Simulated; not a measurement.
# Ru6Sb2, PBE: a self-consistent calculation at fixed positions

Program: an electronic-structure code (development build), plane waves with its own PAW datasets. The cell is a known structure type with other elements put in, then strained and with its atoms displaced. It was generated, and needn't be a real material.

## Input

Lengths are in Å, energies in eV and positions fractional. Keys for the starting density, mixing and convergence are left out.

```yaml
crystal:
  lattice:
    - [5.930482, -0.049148, -0.020637]
    - [-3.007804, 4.942664, 0.100863]
    - [-0.016856, 0.085397, 4.533747]
  atoms:
    - { symbol: Ru, position: [0.829222, 0.692641, 0.248877] }
    - { symbol: Ru, position: [0.168683, 0.863241, 0.751429] }
    - { symbol: Ru, position: [0.314506, 0.173373, 0.268304] }
    - { symbol: Ru, position: [0.165251, 0.265927, 0.74591] }
    - { symbol: Ru, position: [0.874933, 0.1575, 0.240708] }
    - { symbol: Ru, position: [0.685759, 0.855935, 0.69927] }
    - { symbol: Sb, position: [0.372198, 0.658467, 0.231973] }
    - { symbol: Sb, position: [0.669845, 0.340261, 0.75742] }
kpoints:
  mp_grid: { grid: [4, 4, 4], shift: [0.5, 0.0, 0.5] }
magnetization:
  spin_polarized: false
scf:
  occupations: { method: fermi_dirac }
  lower_state_search: "off"
hamiltonian:
  pseudopotentials: { kind: paw }
  xc: pbe
basis:
  ecutwfc: 420
```

## Result

- Free energy: -48237.4439 eV per cell, -6029.6805 eV per atom (its zero depends on the PAW datasets)
- Energy extrapolated to zero smearing: -48237.2281 eV per cell
- Valence electrons: 126
- k-points at the start of the run: 32
- Spin: not polarised

Electrons near each atom are the smooth valence density's integral over a sphere (radii in Å: Ru 1.40, Sb 1.40). The spheres may overlap, only waves up to 11 Å⁻¹ are summed, and the values aren't ionic charges.

| Atom | Electrons |
|---|---|
| Ru 1 | 15.23 |
| Ru 2 | 15.23 |
| Ru 3 | 15.34 |
| Ru 4 | 15.42 |
| Ru 5 | 15.27 |
| Ru 6 | 15.27 |
| Sb 7 | 13.29 |
| Sb 8 | 13.20 |

Long-wave Fourier components of the smooth valence density, as its integral over the cell times exp(-iG·r), in electrons:

| h k l | d, Å | Re | Im |
|---|---|---|---|
| 1 -1 0 | 5.115 | 18.5 | 0.85 |
| 1 0 0 | 5.040 | 4.25 | -0.04 |
| 0 1 0 | 4.915 | 11.1 | -3.14 |
| 0 0 1 | 4.531 | -2.99 | -0.53 |
| 1 -1 -1 | 3.435 | -10.2 | 3.20 |
| 0 1 1 | 3.395 | -0.52 | 4.15 |
| 1 0 1 | 3.392 | 2.09 | -1.49 |
| 1 -1 1 | 3.350 | 3.72 | -5.18 |
| 1 0 -1 | 3.348 | 0.33 | -1.89 |
| 0 1 -1 | 3.272 | -5.49 | -6.22 |
| 2 -1 0 | 2.965 | -1.72 | -4.23 |
| 1 -2 0 | 2.889 | 2.61 | 4.92 |
| 1 1 0 | 2.848 | -0.69 | -6.81 |
| 2 -2 0 | 2.558 | -29.4 | 3.64 |

This state isn't known to be the ground state.
